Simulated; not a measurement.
# Tl2S4Cr2, PBE: a self-consistent calculation at fixed positions

Program: an electronic-structure code (development build), plane waves with its own PAW datasets. The cell is strained, with displaced atoms. It was generated, and needn't be a real material.

## Input

Lengths are in Å, energies in eV and positions fractional. Keys for the starting density, mixing and convergence are left out.

```yaml
crystal:
  lattice:
    - [5.079549, 3.055899, -0.22146]
    - [-1.692676, 3.055021, 0.023495]
    - [1.440243, 0.928624, 7.146027]
  atoms:
    - { symbol: Tl, position: [0.333732, 0.492895, 0.505306] }
    - { symbol: Tl, position: [0.83519, 0.004185, 0.498315] }
    - { symbol: S, position: [0.11338, 0.499457, 0.170753] }
    - { symbol: S, position: [0.609903, 0.000291, 0.172556] }
    - { symbol: Cr, position: [0.001762, 0.005964, 0.995568] }
    - { symbol: Cr, position: [0.50788, 0.498125, 0.001462] }
    - { symbol: S, position: [0.385319, 0.001359, 0.838184] }
    - { symbol: S, position: [0.897308, 0.490258, 0.824639] }
kpoints:
  mp_grid: { grid: [3, 5, 3], shift: [0.0, 0.5, 0.0] }
magnetization:
  spin_polarized: false
scf:
  occupations: { method: fermi_dirac }
  lower_state_search: "off"
hamiltonian:
  pseudopotentials: { kind: paw }
  xc: pbe
basis:
  ecutwfc: 420
```

## Result

- Free energy: -33254.4181 eV per cell, -4156.8023 eV per atom (its zero depends on the PAW datasets)
- Energy extrapolated to zero smearing: -33254.2516 eV per cell
- Valence electrons: 78
- k-points at the start of the run: 23
- Spin: not polarised

Electrons near each atom are the smooth valence density's integral over a sphere (radii in Å: Tl 1.40, S 1.32, Cr 1.40). The spheres may overlap, only waves up to 11 Å⁻¹ are summed, and the values aren't ionic charges.

| Atom | Electrons |
|---|---|
| Tl 1 | 11.22 |
| Tl 2 | 11.22 |
| S 3 | 5.43 |
| S 4 | 5.47 |
| Cr 5 | 13.75 |
| Cr 6 | 13.75 |
| S 7 | 5.49 |
| S 8 | 5.48 |

Long-wave Fourier components of the smooth valence density, as its integral over the cell times exp(-iG·r), in electrons:

| h k l | d, Å | Re | Im |
|---|---|---|---|
| 0 0 1 | 7.204 | 13.0 | 0.40 |
| 1 0 0 | 5.813 | 0.26 | 0.05 |
| 1 0 1 | 5.032 | 0.23 | 0.71 |
| 1 0 -1 | 4.144 | -0.60 | -0.46 |
| 0 0 2 | 3.602 | 29.7 | 0.12 |
| 0 1 0 | 3.490 | 0.01 | -1.32 |
| 1 0 2 | 3.372 | -0.60 | 1.16 |
| 0 1 1 | 3.160 | 0.35 | -0.15 |
| 1 1 0 | 3.035 | 17.7 | 11.3 |
| 1 -1 0 | 2.951 | 17.5 | 11.5 |
| 1 1 1 | 2.921 | 13.6 | -12.2 |
| 2 0 0 | 2.907 | 13.7 | 10.5 |
| 2 0 1 | 2.900 | 17.0 | -12.4 |
| 1 0 -2 | 2.824 | 0.05 | -0.73 |

This state isn't known to be the ground state.
